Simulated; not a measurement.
# TiSb, HSE06: a self-consistent calculation at fixed positions

Program: an electronic-structure code (development build), plane waves with its own PAW datasets. The cell is a known structure type with other elements put in, at an estimated volume. It was generated, and needn't be a real material.

## Input

Lengths are in Å, energies in eV and positions fractional. Keys for the starting density, mixing and convergence are left out.

```yaml
crystal:
  lattice:
    - [0.0, 2.950663, 2.950663]
    - [2.950663, 0.0, 2.950663]
    - [2.950663, 2.950663, 0.0]
  atoms:
    - { symbol: Ti, position: [0.0, 0.0, 0.0], spin: 1.0 }
    - { symbol: Sb, position: [0.25, 0.25, 0.25], spin: 0.0 }
kpoints:
  mp_grid: { grid: [3, 3, 3], shift: [0, 0, 0] }
magnetization:
  spin_polarized: true
scf:
  occupations: { method: methfessel_paxton, width: 0.0241 }
  lower_state_search: full
hamiltonian:
  pseudopotentials: { kind: paw }
  xc: hse06
basis:
  ecutwfc: 420
```

## Result

The hybrid ran on the mesh above. Its free energy and density were then corrected to a 5×5×5 mesh, by adding the change that a PBE run showed between the two meshes.

- Free energy: -8987.0172 eV per cell, -4493.5086 eV per atom (its zero depends on the PAW datasets)
- Valence electrons: 27
- Spin: collinear
- Total spin moment of the cell: about 0.3 μB

Electrons near each atom are the smooth valence density's integral over a sphere (radii in Å: Ti 1.40, Sb 1.40). The spheres may overlap, only waves up to 11 Å⁻¹ are summed, and the values aren't ionic charges. The spin moments are the program's own, from other spheres that don't overlap.

| Atom | Electrons | Spin moment, μB |
|---|---|---|
| Ti 1 | 10.96 | 0.31 |
| Sb 2 | 13.55 | -0.03 |

Long-wave Fourier components of the smooth valence density, as its integral over the cell times exp(-iG·r), in electrons:

| h k l | d, Å | Re | Im |
|---|---|---|---|
| 0 0 1 | 3.407 | 7.89 | -9.85 |
| 0 1 0 | 3.407 | 7.89 | -9.85 |
| 1 0 0 | 3.407 | 7.89 | -9.85 |
| 1 1 1 | 3.407 | 7.89 | 9.85 |
| 0 1 1 | 2.951 | -1.71 | 0.00 |
| 1 0 1 | 2.951 | -1.69 | 0.00 |
| 1 1 0 | 2.951 | -1.71 | 0.00 |
| 0 1 -1 | 2.086 | 11.3 | 0.00 |
| 1 0 -1 | 2.086 | 11.3 | 0.00 |
| 1 1 2 | 2.086 | 11.3 | 0.00 |
| 1 -1 0 | 2.086 | 11.3 | 0.00 |
| 1 2 1 | 2.086 | 11.3 | 0.00 |
| 2 1 1 | 2.086 | 11.3 | 0.00 |
| 0 1 2 | 1.779 | 4.07 | 4.94 |

This state isn't known to be the ground state.
